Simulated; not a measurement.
# N, r2SCAN: a self-consistent calculation at fixed positions

Program: an electronic-structure code (development build), plane waves with its own PAW datasets. The system is an isolated atom, molecule or cluster in a periodic box.

## Input

Lengths are in Å, energies in eV and positions fractional. Keys for the starting density, mixing and convergence are left out.

```yaml
crystal:
  lattice:
    - [7.162699, 0.0, 0.0]
    - [0.0, 7.162699, 0.0]
    - [0.0, 0.0, 7.162699]
  atoms:
    - { symbol: "N", position: [0.5, 0.5, 0.5], spin: 3.0 }
kpoints:
  mp_grid: { grid: [1, 1, 1], shift: [0.0, 0.0, 0.0] }
magnetization:
  spin_polarized: true
scf:
  occupations: { method: fermi_dirac }
hamiltonian:
  pseudopotentials: { kind: paw }
  xc: r2scan
basis:
  ecutwfc: 500
```

## Result

- Free energy: -380.0215 eV per cell, -380.0215 eV per atom (its zero depends on the PAW datasets)
- Energy extrapolated to zero smearing: -380.0215 eV per cell
- Valence electrons: 5
- k-points at the start of the run: 1
- Spin: collinear
- Total spin moment of the cell: about 3.0 μB

Electrons near each atom are the smooth valence density's integral over a sphere (radii in Å: N 1.02). The spheres may overlap, only waves up to 11 Å⁻¹ are summed, and the values aren't ionic charges. The spin moments are the program's own, from other spheres that don't overlap.

| Atom | Electrons | Spin moment, μB |
|---|---|---|
| N 1 | 4.05 | 3.00 |

Long-wave Fourier components of the smooth valence density, as its integral over the cell times exp(-iG·r), in electrons:

| h k l | d, Å | Re | Im |
|---|---|---|---|
| 0 0 1 | 7.163 | -4.59 | 0.00 |
| 0 1 0 | 7.163 | -4.59 | 0.00 |
| 1 0 0 | 7.163 | -4.59 | 0.00 |
| 0 1 1 | 5.065 | 4.22 | 0.00 |
| 0 1 -1 | 5.065 | 4.22 | 0.00 |
| 1 0 1 | 5.065 | 4.22 | 0.00 |
| 1 0 -1 | 5.065 | 4.22 | 0.00 |
| 1 1 0 | 5.065 | 4.22 | 0.00 |
| 1 -1 0 | 5.065 | 4.22 | 0.00 |
| 1 1 1 | 4.135 | -3.90 | 0.00 |
| 1 1 -1 | 4.135 | -3.90 | 0.00 |
| 1 -1 1 | 4.135 | -3.90 | 0.00 |
| 1 -1 -1 | 4.135 | -3.90 | 0.00 |
| 0 0 2 | 3.581 | 3.60 | 0.00 |

This state isn't known to be the ground state.
